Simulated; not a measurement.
# PIn, a composed functional: a self-consistent calculation at fixed positions

Program: an electronic-structure code (development build), plane waves with its own PAW datasets. The cell matches entry 1010146 of the Crystallography Open Database, at 1.038 times its volume per atom.

## Input

Lengths are in Å, energies in eV and positions fractional. Keys for the starting density, mixing and convergence are left out.

```yaml
crystal:
  lattice:
    - [0.0, 2.966912, 2.966912]
    - [2.966912, 0.0, 2.966912]
    - [2.966912, 2.966912, 0.0]
  atoms:
    - { symbol: P, position: [0.25, 0.25, 0.25] }
    - { symbol: In, position: [0.0, 0.0, 0.0] }
kpoints:
  mp_grid: { grid: [3, 3, 3], shift: [0, 0, 0] }
magnetization:
  spin_polarized: false
scf:
  occupations: { method: fermi_dirac }
hamiltonian:
  pseudopotentials: { kind: paw }
  xc: { exchange: pbe, correlation: pbe, exx: { coeff: 0.201 } }
basis:
  ecutwfc: 420
```

## Result

The hybrid ran on the mesh above. Its free energy and density were then corrected to a 5×5×5 mesh, by adding the change that a PBE run showed between the two meshes.

- Free energy: -6357.1973 eV per cell, -3178.5986 eV per atom (its zero depends on the PAW datasets)
- Valence electrons: 18
- k-points at the start of the run: 4
- Spin: not polarised

Electrons near each atom are the smooth valence density's integral over a sphere (radii in Å: P 1.39, In 1.40). The spheres may overlap, only waves up to 11 Å⁻¹ are summed, and the values aren't ionic charges.

| Atom | Electrons |
|---|---|
| P 1 | 4.56 |
| In 2 | 11.52 |

Long-wave Fourier components of the smooth valence density, as its integral over the cell times exp(-iG·r), in electrons:

| h k l | d, Å | Re | Im |
|---|---|---|---|
| 0 0 1 | 3.426 | 8.37 | -2.36 |
| 0 1 0 | 3.426 | 8.37 | -2.36 |
| 1 0 0 | 3.426 | 8.37 | -2.36 |
| 1 1 1 | 3.426 | 8.37 | 2.36 |
| 0 1 1 | 2.967 | 5.73 | 0.00 |
| 1 0 1 | 2.967 | 5.73 | 0.00 |
| 1 1 0 | 2.967 | 5.73 | 0.00 |
| 0 1 -1 | 2.098 | 5.52 | 0.00 |
| 1 0 -1 | 2.098 | 5.52 | 0.00 |
| 1 1 2 | 2.098 | 5.52 | 0.00 |
| 1 2 1 | 2.098 | 5.52 | 0.00 |
| 1 -1 0 | 2.098 | 5.52 | 0.00 |
| 2 1 1 | 2.098 | 5.52 | 0.00 |
| 0 1 2 | 1.789 | 3.97 | -0.02 |

This state isn't known to be the ground state.
